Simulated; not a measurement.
# Ba2AlF5, a composed functional: a self-consistent calculation at fixed positions

Program: an electronic-structure code (development build), plane waves with its own PAW datasets. The cell is a slab in vacuum. It was generated, and needn't be a real material.

## Input

Lengths are in Å, energies in eV and positions fractional. Keys for the starting density, mixing and convergence are left out.

```yaml
crystal:
  lattice:
    - [5.936468, 0.0, 0.0]
    - [0.123307, -5.891713, 0.0]
    - [0.0, 0.0, 13.114933]
  atoms:
    - { symbol: Ba, position: [0.520495, 0.007145, 0.214929] }
    - { symbol: Ba, position: [0.974538, 0.524073, 0.205854] }
    - { symbol: Al, position: [0.009261, 0.029222, 0.058182] }
    - { symbol: F, position: [0.013051, 0.025014, 0.185336] }
    - { symbol: F, position: [0.206058, 0.231519, 0.07837] }
    - { symbol: F, position: [0.221286, 0.742188, 0.074873] }
    - { symbol: F, position: [0.791911, 0.757484, 0.060549] }
    - { symbol: F, position: [0.781819, 0.204368, 0.078077] }
kpoints:
  mp_grid: { grid: [3, 3, 1], shift: [0.5, 0.0, 0.0] }
magnetization:
  spin_polarized: false
scf:
  occupations: { method: fermi_dirac }
  lower_state_search: "off"
hamiltonian:
  pseudopotentials: { kind: paw }
  xc: { exchange: { rpw86: 0.56, slater: 0.44 }, correlation: pbe }
basis:
  ecutwfc: 420
```

## Result

- Free energy: -16298.6118 eV per cell, -2037.3265 eV per atom (its zero depends on the PAW datasets)
- Energy extrapolated to zero smearing: -16298.5506 eV per cell
- Valence electrons: 58
- k-points at the start of the run: 5
- Spin: not polarised

Electrons near each atom are the smooth valence density's integral over a sphere (radii in Å: Ba 1.40, Al 1.40, F 0.96). The spheres may overlap, only waves up to 11 Å⁻¹ are summed, and the values aren't ionic charges.

| Atom | Electrons |
|---|---|
| Ba 1 | 7.27 |
| Ba 2 | 7.31 |
| Al 3 | 4.56 |
| F 4 | 6.80 |
| F 5 | 6.75 |
| F 6 | 6.65 |
| F 7 | 6.66 |
| F 8 | 6.77 |

Long-wave Fourier components of the smooth valence density, as its integral over the cell times exp(-iG·r), in electrons:

| h k l | d, Å | Re | Im |
|---|---|---|---|
| 0 0 1 | 13.115 | 34.8 | -37.5 |
| 0 0 2 | 6.558 | -0.01 | -34.7 |
| 1 0 0 | 5.935 | 14.1 | 1.39 |
| 0 1 0 | 5.892 | 10.6 | -0.14 |
| 1 0 1 | 5.407 | 10.6 | -8.57 |
| 1 0 -1 | 5.407 | 8.95 | 9.39 |
| 0 1 1 | 5.374 | 4.91 | -7.38 |
| 0 1 -1 | 5.374 | 6.85 | 7.96 |
| 1 0 2 | 4.400 | -0.03 | -10.9 |
| 1 0 -2 | 4.400 | 0.76 | 10.3 |
| 0 1 2 | 4.383 | -3.65 | -5.41 |
| 0 1 -2 | 4.383 | -1.04 | 8.49 |
| 0 0 3 | 4.372 | -8.23 | -15.2 |
| 1 1 0 | 4.226 | -2.92 | 0.67 |

This state isn't known to be the ground state.
